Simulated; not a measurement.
# Co4B4Y2, PBE: a self-consistent calculation at fixed positions

Program: an electronic-structure code (development build), plane waves with its own PAW datasets. The cell is strained, with displaced atoms. It was generated, and needn't be a real material.

## Input

Lengths are in Å, energies in eV and positions fractional. Keys for the starting density, mixing and convergence are left out.

```yaml
crystal:
  lattice:
    - [-1.815202, 1.818438, 4.760452]
    - [3.633247, -0.00248, 0.002032]
    - [-0.004959, 7.260433, 0.003192]
  atoms:
    - { symbol: Co, position: [0.527631, 0.197621, 0.646551], spin: 3.0 }
    - { symbol: Co, position: [0.542571, 0.247849, 0.090558], spin: 3.0 }
    - { symbol: Co, position: [0.504481, 0.785882, 0.887879], spin: 3.0 }
    - { symbol: Co, position: [0.48325, 0.690443, 0.403057], spin: 3.0 }
    - { symbol: B, position: [0.744119, 0.373515, 0.288738] }
    - { symbol: B, position: [0.756261, 0.418539, 0.83647] }
    - { symbol: B, position: [0.211373, 0.585692, 0.221546] }
    - { symbol: B, position: [0.244208, 0.611203, 0.685323] }
    - { symbol: "Y", position: [0.989009, 0.969474, 0.97837] }
    - { symbol: "Y", position: [0.975076, 0.004079, 0.465775] }
kpoints:
  mp_grid: { grid: [4, 5, 3], shift: [0.5, 0.0, 0.5] }
magnetization:
  spin_polarized: true
scf:
  occupations: { method: fermi_dirac }
hamiltonian:
  pseudopotentials: { kind: paw }
  xc: pbe
basis:
  ecutwfc: 420
```

## Result

- Free energy: -28827.0956 eV per cell, -2882.7096 eV per atom (its zero depends on the PAW datasets)
- Energy extrapolated to zero smearing: -28826.9733 eV per cell
- Valence electrons: 102
- k-points at the start of the run: 30
- Spin: collinear
- Total spin moment of the cell: about 0.7 μB

Electrons near each atom are the smooth valence density's integral over a sphere (radii in Å: Co 1.39, B 1.15, Y 1.40). The spheres may overlap, only waves up to 11 Å⁻¹ are summed, and the values aren't ionic charges. The spin moments are the program's own, from other spheres that don't overlap.

| Atom | Electrons | Spin moment, μB |
|---|---|---|
| Co 1 | 17.00 | 0.27 |
| Co 2 | 17.33 | 0.07 |
| Co 3 | 17.13 | 0.40 |
| Co 4 | 17.04 | -0.03 |
| B 5 | 2.74 | 0.00 |
| B 6 | 3.13 | -0.01 |
| B 7 | 2.62 | -0.01 |
| B 8 | 2.72 | -0.01 |
| Y 9 | 9.05 | 0.00 |
| Y 10 | 9.09 | 0.00 |

Long-wave Fourier components of the smooth valence density, as its integral over the cell times exp(-iG·r), in electrons:

| h k l | d, Å | Re | Im |
|---|---|---|---|
| 0 0 1 | 6.782 | 3.13 | 4.10 |
| 1 0 1 | 4.781 | -2.85 | -2.18 |
| 1 0 0 | 4.761 | -42.7 | 7.27 |
| 0 1 0 | 3.396 | 9.27 | 0.36 |
| 1 -1 0 | 3.393 | -1.57 | 1.57 |
| 1 0 2 | 3.393 | 4.14 | 4.86 |
| 0 0 2 | 3.391 | 15.3 | 5.42 |
| 1 0 -1 | 3.372 | -1.19 | 8.70 |
| 1 -1 1 | 3.204 | -2.19 | -13.3 |
| 0 1 1 | 3.202 | 4.26 | 4.58 |
| 0 1 -1 | 2.894 | 2.53 | -10.1 |
| 1 -1 -1 | 2.889 | -5.24 | 0.27 |
| 1 -1 2 | 2.570 | -28.7 | 15.6 |
| 0 1 2 | 2.566 | -32.4 | 1.70 |

This state isn't known to be the ground state.
